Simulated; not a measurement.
# Sc6Ge2, r2SCAN: a self-consistent calculation at fixed positions

Program: an electronic-structure code (development build), plane waves with its own PAW datasets. The cell is a known structure type with other elements put in, at an estimated volume. It was generated, and needn't be a real material.

## Input

Lengths are in Å, energies in eV and positions fractional. Keys for the starting density, mixing and convergence are left out.

```yaml
crystal:
  lattice:
    - [5.278255, 0.0, 0.0]
    - [0.0, 5.278255, 0.0]
    - [0.0, 0.0, 5.278255]
  atoms:
    - { symbol: Sc, position: [0.25, 0.0, 0.5] }
    - { symbol: Sc, position: [0.5, 0.75, 0.0] }
    - { symbol: Sc, position: [0.75, 0.0, 0.5] }
    - { symbol: Sc, position: [0.5, 0.25, 0.0] }
    - { symbol: Sc, position: [0.0, 0.5, 0.75] }
    - { symbol: Sc, position: [0.0, 0.5, 0.25] }
    - { symbol: Ge, position: [0.0, 0.0, 0.0] }
    - { symbol: Ge, position: [0.5, 0.5, 0.5] }
kpoints:
  mp_grid: { grid: [4, 4, 4], shift: [0.0, 0.0, 0.0] }
magnetization:
  spin_polarized: false
scf:
  occupations: { method: fermi_dirac }
  lower_state_search: "off"
hamiltonian:
  pseudopotentials: { kind: paw }
  xc: r2scan
basis:
  ecutwfc: 500
```

## Result

- Free energy: -21452.2273 eV per cell, -2681.5284 eV per atom (its zero depends on the PAW datasets)
- Energy extrapolated to zero smearing: -21452.0884 eV per cell
- Valence electrons: 94
- k-points at the start of the run: 10
- Spin: not polarised

Electrons near each atom are the smooth valence density's integral over a sphere (radii in Å: Sc 1.40, Ge 1.40). The spheres may overlap, only waves up to 11 Å⁻¹ are summed, and the values aren't ionic charges.

| Atom | Electrons |
|---|---|
| Sc 1 | 9.74 |
| Sc 2 | 9.74 |
| Sc 3 | 9.74 |
| Sc 4 | 9.74 |
| Sc 5 | 9.74 |
| Sc 6 | 9.74 |
| Ge 7 | 13.11 |
| Ge 8 | 13.11 |

Long-wave Fourier components of the smooth valence density, as its integral over the cell times exp(-iG·r), in electrons:

| h k l | d, Å | Re | Im |
|---|---|---|---|
| 0 1 1 | 3.732 | 6.74 | 0.00 |
| 0 1 -1 | 3.732 | 6.74 | 0.00 |
| 1 0 1 | 3.732 | 6.74 | 0.00 |
| 1 0 -1 | 3.732 | 6.74 | 0.00 |
| 1 1 0 | 3.732 | 6.74 | 0.00 |
| 1 -1 0 | 3.732 | 6.74 | 0.00 |
| 0 0 2 | 2.639 | 29.5 | 0.00 |
| 0 2 0 | 2.639 | 29.5 | 0.00 |
| 2 0 0 | 2.639 | 29.5 | 0.00 |
| 0 1 2 | 2.361 | 19.8 | 0.00 |
| 0 1 -2 | 2.361 | 19.8 | 0.00 |
| 0 2 1 | 2.361 | -19.8 | 0.00 |
| 0 2 -1 | 2.361 | -19.8 | 0.00 |
| 1 0 2 | 2.361 | -19.8 | 0.00 |

This state isn't known to be the ground state.
